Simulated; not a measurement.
# La2Zn10, PBE: a self-consistent calculation at fixed positions

Program: an electronic-structure code (development build), plane waves with its own PAW datasets. The cell is strained, with displaced atoms. It was generated, and needn't be a real material.

## Input

Lengths are in Å, energies in eV and positions fractional. Keys for the starting density, mixing and convergence are left out.

```yaml
crystal:
  lattice:
    - [5.463709, 0.036269, 0.108803]
    - [-2.61569, 4.552226, 4.379017]
    - [2.785199, -4.618855, 4.561895]
  atoms:
    - { symbol: La, position: [0.010507, 0.977609, 0.00653] }
    - { symbol: La, position: [0.02467, 0.502772, 0.480108] }
    - { symbol: Zn, position: [0.348152, 0.847779, 0.145235] }
    - { symbol: Zn, position: [0.329255, 0.322149, 0.640499] }
    - { symbol: Zn, position: [0.661003, 0.688148, 0.322201] }
    - { symbol: Zn, position: [0.680984, 0.179801, 0.839333] }
    - { symbol: Zn, position: [0.486526, 0.232042, 0.254422] }
    - { symbol: Zn, position: [0.499838, 0.752689, 0.769159] }
    - { symbol: Zn, position: [0.470985, 0.500869, 0.001383] }
    - { symbol: Zn, position: [0.522647, 0.995397, 0.471231] }
    - { symbol: Zn, position: [0.995983, 0.493937, 0.000331] }
    - { symbol: Zn, position: [0.984373, 0.027928, 0.497764] }
kpoints:
  mp_grid: { grid: [4, 3, 3], shift: [0.5, 0.5, 0.0] }
magnetization:
  spin_polarized: false
scf:
  occupations: { method: fermi_dirac }
  lower_state_search: "off"
hamiltonian:
  pseudopotentials: { kind: paw }
  xc: pbe
basis:
  ecutwfc: 420
```

## Result

- Free energy: -45693.1644 eV per cell, -3807.7637 eV per atom (its zero depends on the PAW datasets)
- Energy extrapolated to zero smearing: -45693.0646 eV per cell
- Valence electrons: 142
- k-points at the start of the run: 18
- Spin: not polarised

Electrons near each atom are the smooth valence density's integral over a sphere (radii in Å: La 1.40, Zn 1.40). The spheres may overlap, only waves up to 11 Å⁻¹ are summed, and the values aren't ionic charges.

| Atom | Electrons |
|---|---|
| La 1 | 8.26 |
| La 2 | 8.24 |
| Zn 3 | 11.43 |
| Zn 4 | 11.29 |
| Zn 5 | 11.34 |
| Zn 6 | 11.30 |
| Zn 7 | 11.39 |
| Zn 8 | 11.31 |
| Zn 9 | 11.30 |
| Zn 10 | 11.37 |
| Zn 11 | 11.27 |
| Zn 12 | 11.34 |

Long-wave Fourier components of the smooth valence density, as its integral over the cell times exp(-iG·r), in electrons:

| h k l | d, Å | Re | Im |
|---|---|---|---|
| 0 0 1 | 6.463 | 2.04 | -4.53 |
| 0 1 0 | 6.361 | 3.22 | -1.21 |
| 1 0 1 | 4.742 | -1.76 | 1.09 |
| 1 0 0 | 4.725 | -26.7 | -0.96 |
| 1 -1 1 | 4.668 | -27.0 | -3.20 |
| 0 1 -1 | 4.603 | -26.0 | 8.58 |
| 1 -1 0 | 4.580 | -1.09 | 7.40 |
| 0 1 1 | 4.468 | -6.85 | 2.12 |
| 1 1 0 | 3.309 | -3.60 | 0.76 |
| 1 -1 2 | 3.297 | -4.40 | -1.13 |
| 1 0 2 | 3.296 | 5.63 | -6.99 |
| 1 1 1 | 3.289 | 12.5 | 2.55 |
| 1 0 -1 | 3.279 | -0.76 | -4.17 |
| 0 0 2 | 3.232 | 12.9 | 4.19 |

This state isn't known to be the ground state.
